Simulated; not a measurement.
# V2P2, LDA +U with spin-orbit coupling: a self-consistent calculation at fixed positions

Program: an electronic-structure code (development build), plane waves with its own PAW datasets. The cell is strained, with displaced atoms. It was generated, and needn't be a real material.

## Input

Lengths are in Å, energies in eV and positions fractional. Keys for the starting density, mixing and convergence are left out.

```yaml
crystal:
  lattice:
    - [1.67579, 2.901653, -0.032254]
    - [-1.473742, 2.785, -0.05364]
    - [0.041831, -0.097, 6.350264]
  atoms:
    - { symbol: V, position: [0.043318, 0.994455, 0.989812], spin: 2, spin_axis: [-0.03492, 0.70548, -0.70787] }
    - { symbol: V, position: [0.004385, 0.968533, 0.504518], spin: 2, spin_axis: [-0.03492, 0.70548, -0.70787] }
    - { symbol: P, position: [0.336452, 0.327419, 0.250675] }
    - { symbol: P, position: [0.677613, 0.652272, 0.746042] }
kpoints:
  mp_grid: { grid: [6, 7, 3], shift: [0.0, 0.5, 0.0] }
magnetization:
  noncollinear: true
  spin_orbit: true
scf:
  occupations: { method: gaussian, width: 0.0181 }
hamiltonian:
  pseudopotentials: { kind: paw_fr }
  xc: lda
  hubbard:
    projectors: all-electron-ortho-atomic
    sites: [{ species: V, l: d, u_eff: 4.48 }]
basis:
  ecutwfc: 420
```

## Result

- Free energy: -7167.2172 eV per cell, -1791.8043 eV per atom (its zero depends on the PAW datasets)
- Energy extrapolated to zero smearing: -7167.2171 eV per cell
- Valence electrons: 36
- k-points at the start of the run: 126
- Spin: spinor wavefunctions
- Total spin moment of the cell: about (0.2, 4.0, 0.5) μB

Electrons near each atom are the smooth valence density's integral over a sphere (radii in Å: V 1.40, P 1.39). The spheres may overlap, only waves up to 11 Å⁻¹ are summed, and the values aren't ionic charges. The spin moments are the program's own, under a smooth weight round each atom that overlaps its neighbours', so an atom can show some of a neighbour's spin and they needn't add up to the total.

| Atom | Electrons | Spin moment (x, y, z), μB |
|---|---|---|
| V 1 | 12.47 | 0.10, 1.90, 0.23 |
| V 2 | 12.53 | 0.10, 1.81, 0.21 |
| P 3 | 4.88 | -0.01, -0.11, -0.01 |
| P 4 | 5.03 | 0.00, -0.06, -0.01 |

Eigenvalues of the Hubbard occupation matrices (spin and orbital together):

- V 1 3d: 0.05 0.06 0.14 0.23 0.25 0.26 0.53 0.60 0.89 0.93
- V 2 3d: 0.05 0.07 0.14 0.23 0.25 0.30 0.50 0.59 0.87 0.93

Long-wave Fourier components of the smooth valence density, as the integral over the cell of the density times exp(-iG·r), in electrons:

| h k l | d, Å | Re | Im |
|---|---|---|---|
| 0 0 1 | 6.348 | -0.14 | 1.07 |
| 0 0 2 | 3.174 | 13.3 | 0.54 |
| 1 0 0 | 2.838 | 14.2 | -2.31 |
| 1 1 0 | 2.837 | 14.1 | -0.58 |
| 0 1 0 | 2.668 | 13.7 | 1.69 |
| 1 1 -1 | 2.620 | -2.44 | -3.78 |
| 1 0 -1 | 2.593 | 1.81 | -2.60 |
| 1 0 1 | 2.589 | -2.34 | -1.07 |
| 1 1 1 | 2.560 | 2.07 | -2.27 |
| 0 1 -1 | 2.484 | 2.03 | -1.74 |
| 0 1 1 | 2.436 | -1.59 | -0.62 |
| 1 1 -2 | 2.148 | 12.4 | -0.84 |
| 1 0 -2 | 2.118 | 12.2 | -2.22 |
| 0 0 3 | 2.116 | -0.02 | 1.70 |

This state isn't known to be the ground state.
